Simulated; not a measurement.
# Er6Si2P4, a composed functional: a self-consistent calculation at fixed positions

Program: an electronic-structure code (development build), plane waves with its own PAW datasets. The cell is a known structure type with other elements put in, at an estimated volume. It was generated, and needn't be a real material.

## Input

Lengths are in Å, energies in eV and positions fractional. Keys for the starting density, mixing and convergence are left out.

```yaml
crystal:
  lattice:
    - [1.861819, 3.224762, 0.0]
    - [-1.861819, 3.224762, 0.0]
    - [0.0, 0.0, 21.463134]
  atoms:
    - { symbol: Er, position: [0.0, 0.0, 0.0] }
    - { symbol: Er, position: [0.0, 0.0, 0.5] }
    - { symbol: Er, position: [0.66667, 0.66666, 0.1355] }
    - { symbol: Er, position: [0.33334, 0.33333, 0.6355] }
    - { symbol: Er, position: [0.66667, 0.66666, 0.3645] }
    - { symbol: Er, position: [0.33333, 0.33333, 0.8645] }
    - { symbol: Si, position: [0.0, 0.0, 0.25] }
    - { symbol: Si, position: [0.0, 0.0, 0.75] }
    - { symbol: P, position: [0.33333, 0.33334, 0.0722] }
    - { symbol: P, position: [0.66666, 0.66667, 0.5722] }
    - { symbol: P, position: [0.33333, 0.33334, 0.4278] }
    - { symbol: P, position: [0.66667, 0.66667, 0.9278] }
kpoints:
  mp_grid: { grid: [6, 6, 1], shift: [0.0, 0.0, 0.0] }
magnetization:
  spin_polarized: false
scf:
  occupations: { method: fermi_dirac }
  lower_state_search: "off"
hamiltonian:
  pseudopotentials: { kind: paw }
  xc: { exchange: { slater: 0.89, rpbe: 0.11 }, correlation: pbe }
basis:
  ecutwfc: 420
```

## Result

- Free energy: -74978.2260 eV per cell, -6248.1855 eV per atom (its zero depends on the PAW datasets)
- Energy extrapolated to zero smearing: -74976.6687 eV per cell
- Valence electrons: 160
- k-points at the start of the run: 7
- Spin: not polarised

Electrons near each atom are the smooth valence density's integral over a sphere (radii in Å: Er 1.40, Si 1.40, P 1.39). The spheres may overlap, only waves up to 11 Å⁻¹ are summed, and the values aren't ionic charges.

| Atom | Electrons |
|---|---|
| Er 1 | 20.29 |
| Er 2 | 20.29 |
| Er 3 | 20.18 |
| Er 4 | 20.18 |
| Er 5 | 20.18 |
| Er 6 | 20.18 |
| Si 7 | 2.75 |
| Si 8 | 2.75 |
| P 9 | 4.90 |
| P 10 | 4.90 |
| P 11 | 4.90 |
| P 12 | 4.90 |

Long-wave Fourier components of the smooth valence density, as its integral over the cell times exp(-iG·r), in electrons:

| h k l | d, Å | Re | Im |
|---|---|---|---|
| 0 0 2 | 10.732 | 35.4 | 0.00 |
| 0 0 4 | 5.366 | -33.3 | 0.00 |
| 0 0 6 | 3.577 | 44.5 | 0.00 |
| 0 1 0 | 3.225 | -1.71 | 0.00 |
| 1 0 0 | 3.225 | -1.71 | 0.00 |
| 1 1 0 | 3.225 | -1.71 | 0.00 |
| 0 1 1 | 3.189 | 36.0 | 0.00 |
| 0 1 -1 | 3.189 | -36.0 | 0.00 |
| 1 0 1 | 3.189 | 36.0 | 0.00 |
| 1 0 -1 | 3.189 | -36.0 | 0.00 |
| 1 1 1 | 3.189 | -36.0 | 0.00 |
| 1 1 -1 | 3.189 | 36.0 | 0.00 |
| 0 1 2 | 3.088 | 28.9 | 0.00 |
| 0 1 -2 | 3.088 | 28.9 | 0.00 |

This state isn't known to be the ground state.
